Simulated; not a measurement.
# W4Hg4, a composed functional: a self-consistent calculation at fixed positions

Program: an electronic-structure code (development build), plane waves with its own PAW datasets. The cell is a slab in vacuum. It was generated, and needn't be a real material.

## Input

Lengths are in Å, energies in eV and positions fractional. Keys for the starting density, mixing and convergence are left out.

```yaml
crystal:
  lattice:
    - [5.387166, 0.0, 0.0]
    - [0.050478, 7.891648, 0.0]
    - [0.0, 0.0, 19.16268]
  atoms:
    - { symbol: W, position: [0.281702, 0.101645, 0.144436] }
    - { symbol: W, position: [0.257957, 0.529251, 0.355477] }
    - { symbol: W, position: [0.765658, 0.313761, 0.064707] }
    - { symbol: W, position: [0.741239, 0.696352, 0.261541] }
    - { symbol: Hg, position: [0.221239, 0.596335, 0.128694] }
    - { symbol: Hg, position: [0.263652, 0.996476, 0.347491] }
    - { symbol: Hg, position: [0.727571, 0.794158, 0.079002] }
    - { symbol: Hg, position: [0.718741, 0.209636, 0.268527] }
kpoints:
  mp_grid: { grid: [4, 3, 1], shift: [0.5, 0.0, 0.0] }
magnetization:
  spin_polarized: false
scf:
  occupations: { method: fermi_dirac }
  lower_state_search: "off"
hamiltonian:
  pseudopotentials: { kind: paw }
  xc: { exchange: r2scan, correlation: pbe }
basis:
  ecutwfc: 500
```

## Result

- Free energy: -96847.1861 eV per cell, -12105.8983 eV per atom (its zero depends on the PAW datasets)
- Energy extrapolated to zero smearing: -96846.9248 eV per cell
- Valence electrons: 136
- k-points at the start of the run: 6
- Spin: not polarised

Electrons near each atom are the smooth valence density's integral over a sphere (radii in Å: W 1.40, Hg 1.40). The spheres may overlap, only waves up to 11 Å⁻¹ are summed, and the values aren't ionic charges.

| Atom | Electrons |
|---|---|
| W 1 | 11.68 |
| W 2 | 11.72 |
| W 3 | 11.71 |
| W 4 | 11.69 |
| Hg 5 | 18.40 |
| Hg 6 | 18.43 |
| Hg 7 | 18.42 |
| Hg 8 | 18.40 |

Long-wave Fourier components of the smooth valence density, as its integral over the cell times exp(-iG·r), in electrons:

| h k l | d, Å | Re | Im |
|---|---|---|---|
| 0 0 1 | 19.163 | 29.0 | -100 |
| 0 0 2 | 9.581 | -25.7 | -20.2 |
| 0 1 0 | 7.892 | 1.80 | 5.96 |
| 0 1 1 | 7.297 | -5.89 | 4.02 |
| 0 1 -1 | 7.297 | -9.33 | 10.5 |
| 0 0 3 | 6.388 | 18.0 | -26.6 |
| 0 1 2 | 6.091 | 3.97 | 18.9 |
| 0 1 -2 | 6.091 | -14.9 | -2.41 |
| 1 0 0 | 5.387 | -6.46 | -0.05 |
| 1 0 1 | 5.186 | -2.01 | 25.9 |
| 1 0 -1 | 5.186 | 4.48 | 14.4 |
| 0 1 3 | 4.965 | 25.0 | 0.62 |
| 0 1 -3 | 4.965 | -7.92 | -9.30 |
| 0 0 4 | 4.791 | -30.2 | -45.2 |

This state isn't known to be the ground state.
